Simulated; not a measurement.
# Pt7Cu, r2SCAN +U with spin-orbit coupling: a self-consistent calculation at fixed positions

Program: an electronic-structure code (development build), plane waves with its own PAW datasets. The cell matches entry 9017665 of the Crystallography Open Database, at 1.016 times its volume per atom.

## Input

Lengths are in Å, energies in eV and positions fractional. Keys for the starting density, mixing and convergence are left out.

```yaml
crystal:
  lattice:
    - [0.0, 3.915213, 3.915213]
    - [3.915213, 0.0, 3.915213]
    - [3.915213, 3.915213, 0.0]
  atoms:
    - { symbol: Pt, position: [0.5, 0.5, 0.5] }
    - { symbol: Pt, position: [0.5, 0.0, 0.0] }
    - { symbol: Pt, position: [0.5, 0.0, 0.5] }
    - { symbol: Pt, position: [0.0, 0.5, 0.5] }
    - { symbol: Pt, position: [0.0, 0.5, 0.0] }
    - { symbol: Pt, position: [0.5, 0.5, 0.0] }
    - { symbol: Pt, position: [0.0, 0.0, 0.5] }
    - { symbol: Cu, position: [0.0, 0.0, 0.0], spin: 1, spin_axis: [0.0, 0.70711, 0.70711] }
kpoints:
  mp_grid: { grid: [4, 4, 4], shift: [0.0, 0.0, 0.0] }
magnetization:
  noncollinear: true
  spin_orbit: true
scf:
  occupations: { method: fermi_dirac }
hamiltonian:
  pseudopotentials: { kind: paw_fr }
  xc: r2scan
  hubbard:
    projectors: all-electron-ortho-atomic
    sites: [{ species: Cu, l: d, u_eff: 1.23 }]
basis:
  ecutwfc: 500
```

## Result

- Free energy: -94213.5502 eV per cell, -11776.6938 eV per atom (its zero depends on the PAW datasets)
- Energy extrapolated to zero smearing: -94213.3808 eV per cell
- Valence electrons: 145
- k-points at the start of the run: 18
- Spin: spinor wavefunctions, with every site's spin moment under 0.01 μB

Electrons near each atom are the smooth valence density's integral over a sphere (radii in Å: Pt 1.40, Cu 1.40). The spheres may overlap, only waves up to 11 Å⁻¹ are summed, and the values aren't ionic charges.

| Atom | Electrons |
|---|---|
| Pt 1 | 17.08 |
| Pt 2 | 17.06 |
| Pt 3 | 17.06 |
| Pt 4 | 17.06 |
| Pt 5 | 17.06 |
| Pt 6 | 17.06 |
| Pt 7 | 17.06 |
| Cu 8 | 18.64 |

Eigenvalues of the Hubbard occupation matrices (spin and orbital together):

- Cu 8 3d: 0.98 0.98 0.98 0.98 0.98 0.98 0.98 0.98 0.99 0.99

Long-wave Fourier components of the smooth valence density, as its integral over the cell times exp(-iG·r), in electrons:

| h k l | d, Å | Re | Im |
|---|---|---|---|
| 0 0 1 | 4.521 | 2.56 | 0.00 |
| 0 1 0 | 4.521 | 2.56 | 0.00 |
| 1 0 0 | 4.521 | 2.56 | 0.00 |
| 1 1 1 | 4.521 | 2.56 | 0.00 |
| 0 1 1 | 3.915 | 2.91 | 0.00 |
| 1 0 1 | 3.915 | 2.91 | 0.00 |
| 1 1 0 | 3.915 | 2.91 | 0.00 |
| 0 1 -1 | 2.768 | 4.03 | 0.00 |
| 1 0 -1 | 2.768 | 4.03 | 0.00 |
| 1 1 2 | 2.768 | 4.03 | 0.00 |
| 1 2 1 | 2.768 | 4.03 | 0.00 |
| 1 -1 0 | 2.768 | 4.03 | 0.00 |
| 2 1 1 | 2.768 | 4.03 | 0.00 |
| 0 1 2 | 2.361 | 4.57 | 0.00 |

This state isn't known to be the ground state.
